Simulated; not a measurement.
# Cs2Sb2F12, PBE: a self-consistent calculation at fixed positions

Program: an electronic-structure code (development build), plane waves with its own PAW datasets. The cell is strained, with displaced atoms. It was generated, and needn't be a real material.

## Input

Lengths are in Å, energies in eV and positions fractional. Keys for the starting density, mixing and convergence are left out.

```yaml
crystal:
  lattice:
    - [4.108494, 7.078249, -0.334847]
    - [-3.9601, 2.139037, 2.704952]
    - [3.73006, -2.410335, 5.304553]
  atoms:
    - { symbol: Cs, position: [0.983199, 0.502913, 0.487611] }
    - { symbol: Cs, position: [0.494345, 0.47304, 0.002854] }
    - { symbol: Sb, position: [0.997896, 0.999018, 0.014887] }
    - { symbol: Sb, position: [0.497634, 0.027032, 0.507317] }
    - { symbol: F, position: [0.127908, 0.302021, 0.065806] }
    - { symbol: F, position: [0.644929, 0.298344, 0.570108] }
    - { symbol: F, position: [0.301481, 0.198594, 0.612697] }
    - { symbol: F, position: [0.819118, 0.208554, 0.092908] }
    - { symbol: F, position: [0.051006, 0.920648, 0.239419] }
    - { symbol: F, position: [0.549251, 0.925891, 0.746515] }
    - { symbol: F, position: [0.357123, 0.718882, 0.439167] }
    - { symbol: F, position: [0.862768, 0.720919, 0.950473] }
    - { symbol: F, position: [0.169072, 0.824541, 0.904613] }
    - { symbol: F, position: [0.700131, 0.816374, 0.408307] }
    - { symbol: F, position: [0.482764, 0.09225, 0.261554] }
    - { symbol: F, position: [0.941696, 0.088898, 0.766759] }
kpoints:
  mp_grid: { grid: [3, 4, 3], shift: [0.0, 0.5, 0.5] }
magnetization:
  spin_polarized: false
scf:
  occupations: { method: fermi_dirac }
  lower_state_search: "off"
hamiltonian:
  pseudopotentials: { kind: paw }
  xc: pbe
basis:
  ecutwfc: 420
```

## Result

- Free energy: -34016.1127 eV per cell, -2126.0070 eV per atom (its zero depends on the PAW datasets)
- Energy extrapolated to zero smearing: -34016.1127 eV per cell
- Valence electrons: 132
- k-points at the start of the run: 18
- Spin: not polarised

Electrons near each atom are the smooth valence density's integral over a sphere (radii in Å: Cs 1.40, Sb 1.40, F 0.96). The spheres may overlap, only waves up to 11 Å⁻¹ are summed, and the values aren't ionic charges.

| Atom | Electrons |
|---|---|
| Cs 1 | 6.69 |
| Cs 2 | 6.69 |
| Sb 3 | 15.37 |
| Sb 4 | 14.48 |
| F 5 | 6.78 |
| F 6 | 6.79 |
| F 7 | 6.68 |
| F 8 | 6.74 |
| F 9 | 6.89 |
| F 10 | 6.76 |
| F 11 | 6.72 |
| F 12 | 6.83 |
| F 13 | 6.78 |
| F 14 | 6.67 |
| F 15 | 6.81 |
| F 16 | 6.76 |

Long-wave Fourier components of the smooth valence density, as its integral over the cell times exp(-iG·r), in electrons:

| h k l | d, Å | Re | Im |
|---|---|---|---|
| 1 0 0 | 8.162 | 2.29 | 2.78 |
| 0 0 1 | 6.819 | 1.17 | -0.70 |
| 1 0 -1 | 5.424 | 37.7 | 2.30 |
| 0 1 0 | 5.180 | 36.8 | -4.03 |
| 1 0 1 | 5.061 | 36.3 | -2.65 |
| 1 -1 0 | 4.492 | -0.49 | -2.75 |
| 0 1 -1 | 4.477 | -0.69 | -0.69 |
| 1 1 0 | 4.264 | 0.89 | 3.79 |
| 2 0 0 | 4.081 | 29.6 | -0.36 |
| 1 -1 1 | 3.932 | 29.0 | 1.49 |
| 1 1 -1 | 3.919 | 28.9 | 0.96 |
| 0 1 1 | 3.845 | 1.69 | 1.18 |
| 2 0 -1 | 3.615 | 4.88 | 1.93 |
| 1 -1 -1 | 3.594 | 27.4 | 1.23 |

This state isn't known to be the ground state.
